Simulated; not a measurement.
# Rh3Ce, PBE: a self-consistent calculation at fixed positions

Program: an electronic-structure code (development build), plane waves with its own PAW datasets. The cell is a known structure type with other elements put in, at an estimated volume. It was generated, and needn't be a real material.

## Input

Lengths are in Å, energies in eV and positions fractional. Keys for the starting density, mixing and convergence are left out.

```yaml
crystal:
  lattice:
    - [4.09266, 0.0, 0.0]
    - [0.0, 4.09266, 0.0]
    - [0.0, 0.0, 4.09266]
  atoms:
    - { symbol: Rh, position: [0.0, 0.5, 0.5] }
    - { symbol: Rh, position: [0.5, 0.0, 0.5] }
    - { symbol: Rh, position: [0.5, 0.5, 0.0] }
    - { symbol: Ce, position: [0.0, 0.0, 0.0] }
kpoints:
  mp_grid: { grid: [5, 5, 5], shift: [0.5, 0.5, 0.5] }
magnetization:
  spin_polarized: false
scf:
  occupations: { method: fermi_dirac }
  lower_state_search: "off"
hamiltonian:
  pseudopotentials: { kind: paw }
  xc: pbe
basis:
  ecutwfc: 420
```

## Result

- Free energy: -25786.7620 eV per cell, -6446.6905 eV per atom (its zero depends on the PAW datasets)
- Energy extrapolated to zero smearing: -25786.6934 eV per cell
- Valence electrons: 63
- k-points at the start of the run: 10
- Spin: not polarised

Electrons near each atom are the smooth valence density's integral over a sphere (radii in Å: Rh 1.40, Ce 1.40). The spheres may overlap, only waves up to 11 Å⁻¹ are summed, and the values aren't ionic charges.

| Atom | Electrons |
|---|---|
| Rh 1 | 16.24 |
| Rh 2 | 16.24 |
| Rh 3 | 16.24 |
| Ce 4 | 9.61 |

Long-wave Fourier components of the smooth valence density, as its integral over the cell times exp(-iG·r), in electrons:

| h k l | d, Å | Re | Im |
|---|---|---|---|
| 0 0 1 | 4.093 | -6.15 | 0.00 |
| 0 1 0 | 4.093 | -6.15 | 0.00 |
| 1 0 0 | 4.093 | -6.15 | 0.00 |
| 0 1 1 | 2.894 | -6.12 | 0.00 |
| 0 1 -1 | 2.894 | -6.12 | 0.00 |
| 1 0 1 | 2.894 | -6.12 | 0.00 |
| 1 0 -1 | 2.894 | -6.12 | 0.00 |
| 1 1 0 | 2.894 | -6.12 | 0.00 |
| 1 -1 0 | 2.894 | -6.12 | 0.00 |
| 1 1 1 | 2.363 | 27.7 | 0.00 |
| 1 1 -1 | 2.363 | 27.7 | 0.00 |
| 1 -1 1 | 2.363 | 27.7 | 0.00 |
| 1 -1 -1 | 2.363 | 27.7 | 0.00 |
| 0 0 2 | 2.046 | 22.3 | 0.00 |

This state isn't known to be the ground state.
